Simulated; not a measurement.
# Ce4Rh4Sb4, PBE: a self-consistent calculation at fixed positions

Program: an electronic-structure code (development build), plane waves with its own PAW datasets. The cell is strained, with displaced atoms. It was generated, and needn't be a real material.

## Input

Lengths are in Å, energies in eV and positions fractional. Keys for the starting density, mixing and convergence are left out.

```yaml
crystal:
  lattice:
    - [7.123306, 0.014009, 0.405036]
    - [0.008724, 4.585218, -0.021713]
    - [0.429172, -0.036946, 8.126383]
  atoms:
    - { symbol: Ce, position: [0.003235, 0.232027, 0.694846] }
    - { symbol: Ce, position: [0.490666, 0.773026, 0.217492] }
    - { symbol: Ce, position: [0.50657, 0.254068, 0.804996] }
    - { symbol: Ce, position: [0.995403, 0.758993, 0.316603] }
    - { symbol: Rh, position: [0.300022, 0.254562, 0.419047] }
    - { symbol: Rh, position: [0.19296, 0.750074, 0.915196] }
    - { symbol: Rh, position: [0.798797, 0.245412, 0.103513] }
    - { symbol: Rh, position: [0.702136, 0.742205, 0.557353] }
    - { symbol: Sb, position: [0.214277, 0.23436, 0.089704] }
    - { symbol: Sb, position: [0.314849, 0.739215, 0.587328] }
    - { symbol: Sb, position: [0.688643, 0.251785, 0.409695] }
    - { symbol: Sb, position: [0.796825, 0.725716, 0.913464] }
kpoints:
  mp_grid: { grid: [3, 4, 3], shift: [0.0, 0.0, 0.5] }
magnetization:
  spin_polarized: false
scf:
  occupations: { method: fermi_dirac }
  lower_state_search: "off"
hamiltonian:
  pseudopotentials: { kind: paw }
  xc: pbe
basis:
  ecutwfc: 420
```

## Result

- Free energy: -77862.3829 eV per cell, -6488.5319 eV per atom (its zero depends on the PAW datasets)
- Energy extrapolated to zero smearing: -77862.0576 eV per cell
- Valence electrons: 176
- k-points at the start of the run: 19
- Spin: not polarised

Electrons near each atom are the smooth valence density's integral over a sphere (radii in Å: Ce 1.40, Rh 1.40, Sb 1.40). The spheres may overlap, only waves up to 11 Å⁻¹ are summed, and the values aren't ionic charges.

| Atom | Electrons |
|---|---|
| Ce 1 | 9.36 |
| Ce 2 | 9.41 |
| Ce 3 | 9.37 |
| Ce 4 | 9.42 |
| Rh 5 | 16.38 |
| Rh 6 | 16.25 |
| Rh 7 | 16.28 |
| Rh 8 | 16.43 |
| Sb 9 | 13.33 |
| Sb 10 | 13.36 |
| Sb 11 | 13.47 |
| Sb 12 | 13.28 |

Long-wave Fourier components of the smooth valence density, as its integral over the cell times exp(-iG·r), in electrons:

| h k l | d, Å | Re | Im |
|---|---|---|---|
| 0 0 1 | 8.089 | -4.44 | -4.28 |
| 1 0 0 | 7.092 | -2.73 | 0.11 |
| 1 0 1 | 5.647 | 21.3 | -0.18 |
| 1 0 -1 | 5.065 | 15.4 | -3.14 |
| 0 1 0 | 4.585 | 0.00 | -0.11 |
| 0 0 2 | 4.044 | 24.6 | 3.73 |
| 0 1 -1 | 4.005 | 24.2 | 1.40 |
| 0 1 1 | 3.972 | -21.9 | -4.16 |
| 1 1 0 | 3.859 | 0.14 | -0.61 |
| 1 -1 0 | 3.842 | 1.50 | -3.39 |
| 1 0 2 | 3.691 | 2.73 | -0.47 |
| 1 -1 1 | 3.565 | -8.54 | -3.41 |
| 1 1 1 | 3.554 | 7.16 | 1.37 |
| 2 0 0 | 3.546 | -47.2 | 1.14 |

This state isn't known to be the ground state.
